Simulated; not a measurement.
# Ca2In4P4, PBE: a self-consistent calculation at fixed positions

Program: an electronic-structure code (development build), plane waves with its own PAW datasets. The cell is strained, with displaced atoms. It was generated, and needn't be a real material.

## Input

Lengths are in Å, energies in eV and positions fractional. Keys for the starting density, mixing and convergence are left out.

```yaml
crystal:
  lattice:
    - [2.08708, 3.47725, -0.005682]
    - [-2.02133, 3.439289, 0.006398]
    - [-0.052284, 0.001789, 17.4913]
  atoms:
    - { symbol: Ca, position: [0.997104, 0.998142, 0.503088] }
    - { symbol: Ca, position: [0.000889, 0.014445, 0.999347] }
    - { symbol: In, position: [0.65786, 0.669565, 0.330822] }
    - { symbol: In, position: [0.33328, 0.343404, 0.831356] }
    - { symbol: In, position: [0.649994, 0.687144, 0.168075] }
    - { symbol: In, position: [0.335111, 0.343883, 0.670129] }
    - { symbol: P, position: [0.344378, 0.327742, 0.400146] }
    - { symbol: P, position: [0.65116, 0.675044, 0.895664] }
    - { symbol: P, position: [0.334702, 0.329005, 0.104066] }
    - { symbol: P, position: [0.659898, 0.687577, 0.601806] }
kpoints:
  mp_grid: { grid: [5, 5, 1], shift: [0.0, 0.0, 0.5] }
magnetization:
  spin_polarized: false
scf:
  occupations: { method: fermi_dirac }
  lower_state_search: "off"
hamiltonian:
  pseudopotentials: { kind: paw }
  xc: pbe
basis:
  ecutwfc: 420
```

## Result

- Free energy: -29053.7687 eV per cell, -2905.3769 eV per atom (its zero depends on the PAW datasets)
- Energy extrapolated to zero smearing: -29053.7684 eV per cell
- Valence electrons: 92
- k-points at the start of the run: 13
- Spin: not polarised

Electrons near each atom are the smooth valence density's integral over a sphere (radii in Å: Ca 1.40, In 1.40, P 1.39). The spheres may overlap, only waves up to 11 Å⁻¹ are summed, and the values aren't ionic charges.

| Atom | Electrons |
|---|---|
| Ca 1 | 8.47 |
| Ca 2 | 8.45 |
| In 3 | 11.48 |
| In 4 | 11.53 |
| In 5 | 11.52 |
| In 6 | 11.49 |
| P 7 | 4.55 |
| P 8 | 4.59 |
| P 9 | 4.59 |
| P 10 | 4.57 |

Long-wave Fourier components of the smooth valence density, as the integral over the cell of the density times exp(-iG·r), in electrons:

| h k l | d, Å | Re | Im |
|---|---|---|---|
| 0 0 1 | 17.491 | 0.05 | 0.34 |
| 0 0 2 | 8.745 | -2.06 | -0.27 |
| 0 0 3 | 5.830 | -0.47 | 0.20 |
| 0 0 4 | 4.373 | -13.6 | -0.30 |
| 1 0 0 | 3.561 | -11.4 | -0.70 |
| 0 1 0 | 3.503 | -8.82 | 0.77 |
| 0 0 5 | 3.498 | -0.50 | 0.80 |
| 1 0 -1 | 3.493 | -20.3 | -1.39 |
| 1 0 1 | 3.486 | 20.0 | 0.53 |
| 1 1 0 | 3.458 | -8.31 | 0.17 |
| 0 1 1 | 3.438 | 20.5 | -2.02 |
| 0 1 -1 | 3.431 | -20.1 | 0.98 |
| 1 1 1 | 3.392 | -21.1 | -0.01 |
| 1 1 -1 | 3.392 | 20.7 | -1.73 |

This state isn't known to be the ground state.
